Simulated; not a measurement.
# RuNaO2H4Ti2Fe2, a composed functional +U: a self-consistent calculation at fixed positions

Program: an electronic-structure code (development build), plane waves with its own PAW datasets. The cell is a stack of two films. It was generated, and needn't be a real material.

## Input

Lengths are in Å, energies in eV and positions fractional. Keys for the starting density, mixing and convergence are left out.

```yaml
crystal:
  lattice:
    - [3.004667, 0.00254, -0.028667]
    - [-0.779155, -5.162408, -0.001426]
    - [-0.073646, 0.012919, 7.624836]
  atoms:
    - { symbol: Ru, position: [0.530039, 0.106993, 0.143926], spin: 2.0 }
    - { symbol: Na, position: [0.251879, 0.530396, 0.352518] }
    - { symbol: O, position: [0.103977, 0.33486, 0.048996] }
    - { symbol: O, position: [0.852012, 0.8757, 0.239179] }
    - { symbol: H, position: [0.558525, 0.728387, 0.45272] }
    - { symbol: Ti, position: [0.006335, 0.89602, 0.624104], spin: -1.0 }
    - { symbol: Ti, position: [0.082563, 0.414824, 0.837061], spin: -1.0 }
    - { symbol: H, position: [0.523734, 0.683513, 0.709857] }
    - { symbol: H, position: [0.092217, 0.20465, 0.434455] }
    - { symbol: H, position: [0.582381, 0.132423, 0.721417] }
    - { symbol: Fe, position: [0.636239, 0.399967, 0.575072], spin: 4.0 }
    - { symbol: Fe, position: [0.547989, 0.855721, 0.90823], spin: 4.0 }
kpoints:
  mp_grid: { grid: [6, 4, 3], shift: [0.5, 0.5, 0.0] }
magnetization:
  spin_polarized: true
scf:
  occupations: { method: fermi_dirac }
hamiltonian:
  pseudopotentials: { kind: paw }
  xc: { exchange: r2scan, correlation: pbesol }
  hubbard:
    sites:
      - { species: Fe, l: d, u_eff: 1.74 }
      - { species: Ti, l: d, u_eff: 4.62 }
    projectors: all-electron-ortho-atomic
basis:
  ecutwfc: 500
```

## Result

- Free energy: -22574.4852 eV per cell, -1881.2071 eV per atom (its zero depends on the PAW datasets)
- Energy extrapolated to zero smearing: -22574.4540 eV per cell
- Valence electrons: 97
- k-points at the start of the run: 36
- Spin: collinear
- Total spin moment of the cell: about 3.0 μB

Electrons near each atom are the smooth valence density's integral over a sphere (radii in Å: Ru 1.40, Na 1.40, O 0.95, H 0.66, Ti 1.40, Fe 1.40). The spheres may overlap, only waves up to 11 Å⁻¹ are summed, and the values aren't ionic charges. The spin moments are the program's own, from other spheres that don't overlap.

| Atom | Electrons | Spin moment, μB |
|---|---|---|
| Ru 1 | 15.74 | 0.77 |
| Na 2 | 9.06 | 0.00 |
| O 3 | 5.95 | 0.09 |
| O 4 | 5.73 | 0.19 |
| H 5 | 0.74 | 0.01 |
| Ti 6 | 10.98 | -1.06 |
| Ti 7 | 11.96 | -0.85 |
| H 8 | 0.78 | -0.01 |
| H 9 | 0.66 | -0.01 |
| H 10 | 0.74 | 0.01 |
| Fe 11 | 15.87 | 2.17 |
| Fe 12 | 15.83 | 2.46 |

Long-wave Fourier components of the smooth valence density, as its integral over the cell times exp(-iG·r), in electrons:

| h k l | d, Å | Re | Im |
|---|---|---|---|
| 0 0 1 | 7.624 | 4.79 | 7.45 |
| 0 1 0 | 5.162 | 0.68 | -3.56 |
| 0 1 -1 | 4.281 | 20.1 | 6.21 |
| 0 1 1 | 4.267 | 10.6 | -6.63 |
| 0 0 2 | 3.812 | 3.12 | -7.00 |
| 0 1 -2 | 3.071 | 10.0 | 6.39 |
| 0 1 2 | 3.061 | -19.5 | -13.9 |
| 1 0 0 | 2.970 | -9.38 | 4.47 |
| 1 0 -1 | 2.786 | -1.62 | -6.79 |
| 1 -1 0 | 2.760 | -4.92 | 9.30 |
| 1 0 1 | 2.749 | -9.85 | -0.54 |
| 1 -1 -1 | 2.609 | -14.4 | 18.9 |
| 1 -1 1 | 2.582 | -11.9 | 21.1 |
| 0 2 0 | 2.581 | 9.61 | 27.5 |

This state isn't known to be the ground state.
